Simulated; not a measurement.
# Tb2Rh6B2, PBE: a self-consistent calculation at fixed positions

Program: an electronic-structure code (development build), plane waves with its own PAW datasets. The cell is disordered. It was generated, and needn't be a real material.

## Input

Lengths are in Å, energies in eV and positions fractional. Keys for the starting density, mixing and convergence are left out.

```yaml
crystal:
  lattice:
    - [5.775708, 0.821454, -1.124013]
    - [0.175775, 6.166744, 0.6759]
    - [-0.979903, -0.895362, 4.654173]
  atoms:
    - { symbol: Tb, position: [0.982038, 0.517447, 0.590167] }
    - { symbol: Tb, position: [0.531187, 0.647699, 0.005655] }
    - { symbol: Rh, position: [0.079769, 0.077603, 0.741873] }
    - { symbol: Rh, position: [0.518821, 0.094392, 0.172455] }
    - { symbol: Rh, position: [0.085852, 0.7866, 0.094071] }
    - { symbol: Rh, position: [0.384078, 0.475694, 0.413391] }
    - { symbol: Rh, position: [0.121759, 0.171119, 0.270301] }
    - { symbol: Rh, position: [0.684471, 0.900369, 0.664007] }
    - { symbol: B, position: [0.705021, 0.247801, 0.663837] }
    - { symbol: B, position: [0.302048, 0.861298, 0.554129] }
kpoints:
  mp_grid: { grid: [4, 3, 4], shift: [0.0, 0.5, 0.0] }
magnetization:
  spin_polarized: false
scf:
  occupations: { method: fermi_dirac }
  lower_state_search: "off"
hamiltonian:
  pseudopotentials: { kind: paw }
  xc: pbe
basis:
  ecutwfc: 420
```

## Result

- Free energy: -58606.0753 eV per cell, -5860.6075 eV per atom (its zero depends on the PAW datasets)
- Energy extrapolated to zero smearing: -58605.2413 eV per cell
- Valence electrons: 146
- k-points at the start of the run: 26
- Spin: not polarised

Electrons near each atom are the smooth valence density's integral over a sphere (radii in Å: Tb 1.40, Rh 1.40, B 1.15). The spheres may overlap, only waves up to 11 Å⁻¹ are summed, and the values aren't ionic charges.

| Atom | Electrons |
|---|---|
| Tb 1 | 17.09 |
| Tb 2 | 17.11 |
| Rh 3 | 16.61 |
| Rh 4 | 16.23 |
| Rh 5 | 16.58 |
| Rh 6 | 16.48 |
| Rh 7 | 16.49 |
| Rh 8 | 16.53 |
| B 9 | 2.67 |
| B 10 | 2.93 |

Long-wave Fourier components of the smooth valence density, as its integral over the cell times exp(-iG·r), in electrons:

| h k l | d, Å | Re | Im |
|---|---|---|---|
| 0 1 0 | 6.139 | 9.14 | 6.91 |
| 1 0 0 | 5.394 | 3.39 | -14.3 |
| 0 0 1 | 4.425 | -4.17 | -4.98 |
| 1 0 -1 | 4.380 | 9.64 | -15.6 |
| 1 1 0 | 4.319 | -5.31 | -2.85 |
| 1 -1 0 | 3.829 | 16.2 | 10.1 |
| 1 1 -1 | 3.801 | 7.11 | -3.80 |
| 0 1 -1 | 3.640 | 24.1 | 12.5 |
| 0 1 1 | 3.541 | 2.27 | 17.9 |
| 1 -1 -1 | 3.369 | 13.7 | -12.1 |
| 0 2 0 | 3.069 | 14.7 | -22.3 |
| 1 0 1 | 2.902 | -27.2 | 12.2 |
| 2 0 -1 | 2.864 | 11.7 | -9.77 |
| 1 2 0 | 2.818 | -14.7 | 3.67 |

This state isn't known to be the ground state.
